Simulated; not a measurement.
# Se8Nb4Os4, r2SCAN +U: a self-consistent calculation at fixed positions

Program: an electronic-structure code (development build), plane waves with its own PAW datasets. The cell is disordered. It was generated, and needn't be a real material.

## Input

Lengths are in Å, energies in eV and positions fractional. Keys for the starting density, mixing and convergence are left out.

```yaml
crystal:
  lattice:
    - [5.363897, 0.928279, -4.596288]
    - [0.557872, 6.99929, -0.861161]
    - [2.593418, 0.634202, 6.468995]
  atoms:
    - { symbol: Se, position: [0.506085, 0.095677, 0.726145] }
    - { symbol: Se, position: [0.30188, 0.752084, 0.660421] }
    - { symbol: Se, position: [0.562966, 0.43286, 0.6111] }
    - { symbol: Se, position: [0.231213, 0.518998, 0.318677] }
    - { symbol: Se, position: [0.954395, 0.76948, 0.410418] }
    - { symbol: Se, position: [0.833316, 0.438589, 0.40326] }
    - { symbol: Se, position: [0.982454, 0.956642, 0.117897] }
    - { symbol: Se, position: [0.199037, 0.396365, 0.64879] }
    - { symbol: Nb, position: [0.570921, 0.795137, 0.453364] }
    - { symbol: Nb, position: [0.983974, 0.70414, 0.814726] }
    - { symbol: Nb, position: [0.877353, 0.359071, 0.999056] }
    - { symbol: Nb, position: [0.657003, 0.786766, 0.034581] }
    - { symbol: Os, position: [0.485567, 0.462996, 0.097709] }
    - { symbol: Os, position: [0.899066, 0.122987, 0.65486] }
    - { symbol: Os, position: [0.262956, 0.084868, 0.981502] }
    - { symbol: Os, position: [0.215469, 0.148595, 0.365253] }
kpoints:
  mp_grid: { grid: [3, 3, 3], shift: [0.5, 0.0, 0.5] }
magnetization:
  spin_polarized: false
scf:
  occupations: { method: fermi_dirac, width: 0.0127 }
  lower_state_search: "off"
hamiltonian:
  pseudopotentials: { kind: paw }
  xc: r2scan
  hubbard:
    projectors: all-electron-ortho-atomic
    sites: [{ species: Os, l: d, u_eff: 1.67 }]
basis:
  ecutwfc: 500
```

## Result

- Free energy: -107645.6052 eV per cell, -6727.8503 eV per atom (its zero depends on the PAW datasets)
- Energy extrapolated to zero smearing: -107645.6010 eV per cell
- Valence electrons: 244
- k-points at the start of the run: 14
- Spin: not polarised

Electrons near each atom are the smooth valence density's integral over a sphere (radii in Å: Se 1.40, Nb 1.40, Os 1.40). The spheres may overlap, only waves up to 11 Å⁻¹ are summed, and the values aren't ionic charges.

| Atom | Electrons |
|---|---|
| Se 1 | 15.11 |
| Se 2 | 15.12 |
| Se 3 | 15.19 |
| Se 4 | 15.20 |
| Se 5 | 15.32 |
| Se 6 | 15.15 |
| Se 7 | 15.16 |
| Se 8 | 15.23 |
| Nb 9 | 11.02 |
| Nb 10 | 11.05 |
| Nb 11 | 11.02 |
| Nb 12 | 11.05 |
| Os 13 | 14.49 |
| Os 14 | 14.56 |
| Os 15 | 14.49 |
| Os 16 | 14.68 |

Eigenvalues of the Hubbard occupation matrices (for one spin):

- Os 13 5d: 0.57 0.66 0.72 0.80 0.82
- Os 14 5d: 0.60 0.65 0.75 0.76 0.79
- Os 15 5d: 0.56 0.69 0.73 0.75 0.78
- Os 16 5d: 0.59 0.64 0.73 0.76 0.85

Long-wave Fourier components of the smooth valence density, as its integral over the cell times exp(-iG·r), in electrons:

| h k l | d, Å | Re | Im |
|---|---|---|---|
| 0 1 0 | 6.786 | -12.4 | -1.96 |
| 0 0 1 | 6.633 | -25.2 | 7.88 |
| 1 0 0 | 6.508 | 11.3 | -15.3 |
| 1 0 -1 | 5.628 | -2.73 | 22.8 |
| 1 1 0 | 5.543 | 2.93 | 0.32 |
| 0 1 1 | 4.988 | 30.4 | 7.97 |
| 1 1 -1 | 4.727 | 9.91 | -10.8 |
| 0 1 -1 | 4.532 | 11.6 | -13.0 |
| 1 -1 0 | 4.149 | 21.0 | -7.31 |
| 1 0 1 | 4.045 | 1.33 | -11.0 |
| 1 -1 -1 | 4.022 | 17.0 | 19.2 |
| 1 1 1 | 3.899 | -5.87 | -5.00 |
| 1 2 0 | 3.432 | -34.6 | -7.54 |
| 1 0 -2 | 3.430 | 1.10 | -3.58 |

This state isn't known to be the ground state.
